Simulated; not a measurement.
# Rh2TbSi2, r2SCAN: a self-consistent calculation at fixed positions

Program: an electronic-structure code (development build), plane waves with its own PAW datasets. The cell matches entry 1537997 of the Crystallography Open Database, at 1.005 times its volume per atom.

## Input

Lengths are in Å, energies in eV and positions fractional. Keys for the starting density, mixing and convergence are left out.

```yaml
crystal:
  lattice:
    - [-2.0220466, 2.0220466, 4.98374132]
    - [2.0220466, -2.0220466, 4.98374132]
    - [2.0220466, 2.0220466, -4.98374132]
  atoms:
    - { symbol: Rh, position: [0.75, 0.25, 0.5] }
    - { symbol: Rh, position: [0.25, 0.75, 0.5] }
    - { symbol: Tb, position: [0.0, 0.0, 0.0] }
    - { symbol: Si, position: [0.377, 0.377, 0.0] }
    - { symbol: Si, position: [0.623, 0.623, 0.0] }
kpoints:
  mp_grid: { grid: [5, 5, 6], shift: [0.0, 0.0, 0.0] }
magnetization:
  spin_polarized: true
scf:
  occupations: { method: methfessel_paxton, width: 0.0158 }
hamiltonian:
  pseudopotentials: { kind: paw }
  xc: r2scan
basis:
  ecutwfc: 500
```

## Result

- Free energy: -24071.4892 eV per cell, -4814.2978 eV per atom (its zero depends on the PAW datasets)
- Energy extrapolated to zero smearing: -24071.4892 eV per cell
- Valence electrons: 61
- k-points at the start of the run: 76 (the crystal's symmetry wasn't imposed)
- Spin: collinear
- Total spin moment of the cell: about 6.2 μB

Electrons near each atom are the smooth valence density's integral over a sphere (radii in Å: Rh 1.40, Tb 1.40, Si 1.40). The spheres may overlap, only waves up to 11 Å⁻¹ are summed, and the values aren't ionic charges. The spin moments are the program's own, from other spheres that don't overlap.

| Atom | Electrons | Spin moment, μB |
|---|---|---|
| Rh 1 | 16.63 | 0.03 |
| Rh 2 | 16.63 | 0.03 |
| Tb 3 | 16.69 | 6.03 |
| Si 4 | 3.92 | -0.01 |
| Si 5 | 3.92 | -0.01 |

Long-wave Fourier components of the smooth valence density, as its integral over the cell times exp(-iG·r), in electrons:

| h k l | d, Å | Re | Im |
|---|---|---|---|
| 1 1 -1 | 4.984 | -13.0 | 0.00 |
| 0 1 0 | 3.747 | 10.8 | 0.00 |
| 0 1 -1 | 3.747 | 10.8 | 0.00 |
| 1 0 0 | 3.747 | 10.8 | 0.00 |
| 1 0 -1 | 3.747 | 10.8 | 0.00 |
| 0 0 1 | 2.860 | -7.74 | 0.00 |
| 1 -1 0 | 2.860 | -7.76 | 0.00 |
| 1 2 -2 | 2.567 | 10.9 | 0.00 |
| 1 2 -1 | 2.567 | 10.9 | 0.00 |
| 2 1 -2 | 2.567 | 10.9 | 0.00 |
| 2 1 -1 | 2.567 | 10.9 | 0.00 |
| 2 2 -2 | 2.492 | 26.4 | 0.00 |
| 0 2 -1 | 2.480 | 27.5 | 0.00 |
| 1 1 0 | 2.480 | 27.4 | 0.00 |

This state isn't known to be the ground state. An open f shell has many self-consistent states, and a run often ends in a higher one.
